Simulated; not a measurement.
# Co4As4, a composed functional: a self-consistent calculation at fixed positions

Program: an electronic-structure code (development build), plane waves with its own PAW datasets. The cell matches entry 9007662 of the Crystallography Open Database, at 0.975 times its volume per atom.

## Input

Lengths are in Å, energies in eV and positions fractional. Keys for the starting density, mixing and convergence are left out.

```yaml
crystal:
  lattice:
    - [5.242, 0.0, 0.0]
    - [0.0, 5.81899, 0.0]
    - [0.0, 0.0, 3.45946]
  atoms:
    - { symbol: Co, position: [0.002, 0.2002, 0.25] }
    - { symbol: Co, position: [0.998, 0.7998, 0.75] }
    - { symbol: Co, position: [0.502, 0.2998, 0.25] }
    - { symbol: Co, position: [0.498, 0.7002, 0.75] }
    - { symbol: As, position: [0.1996, 0.5867, 0.25] }
    - { symbol: As, position: [0.8004, 0.4133, 0.75] }
    - { symbol: As, position: [0.6996, 0.9133, 0.25] }
    - { symbol: As, position: [0.3004, 0.0867, 0.75] }
kpoints:
  mp_grid: { grid: [4, 3, 5], shift: [0.5, 0.0, 0.5] }
magnetization:
  spin_polarized: false
scf:
  occupations: { method: fermi_dirac }
  lower_state_search: "off"
hamiltonian:
  pseudopotentials: { kind: paw }
  xc: { exchange: { rpbe: 0.78, b88: 0.22 }, correlation: pbesol }
basis:
  ecutwfc: 420
```

## Result

- Free energy: -40024.5070 eV per cell, -5003.0634 eV per atom (its zero depends on the PAW datasets)
- Energy extrapolated to zero smearing: -40024.4206 eV per cell
- Valence electrons: 128
- k-points at the start of the run: 12
- Spin: not polarised

Electrons near each atom are the smooth valence density's integral over a sphere (radii in Å: Co 1.39, As 1.40). The spheres may overlap, only waves up to 11 Å⁻¹ are summed, and the values aren't ionic charges.

| Atom | Electrons |
|---|---|
| Co 1 | 17.19 |
| Co 2 | 17.19 |
| Co 3 | 17.19 |
| Co 4 | 17.19 |
| As 5 | 14.43 |
| As 6 | 14.43 |
| As 7 | 14.43 |
| As 8 | 14.43 |

Long-wave Fourier components of the smooth valence density, as its integral over the cell times exp(-iG·r), in electrons:

| h k l | d, Å | Re | Im |
|---|---|---|---|
| 1 1 0 | 3.895 | 5.05 | 0.00 |
| 1 -1 0 | 3.895 | 5.05 | 0.00 |
| 0 1 1 | 2.974 | -27.3 | 0.00 |
| 0 1 -1 | 2.974 | 27.3 | 0.00 |
| 0 2 0 | 2.909 | -22.2 | 0.00 |
| 2 0 0 | 2.621 | 17.5 | 0.00 |
| 1 1 1 | 2.587 | 29.1 | 0.00 |
| 1 1 -1 | 2.587 | -29.1 | 0.00 |
| 1 -1 1 | 2.587 | 29.1 | 0.00 |
| 1 -1 -1 | 2.587 | -29.1 | 0.00 |
| 1 2 0 | 2.544 | -30.3 | 0.00 |
| 1 -2 0 | 2.544 | 30.3 | 0.00 |
| 2 1 0 | 2.390 | 9.41 | 0.00 |
| 2 -1 0 | 2.390 | -9.41 | 0.00 |

This state isn't known to be the ground state.
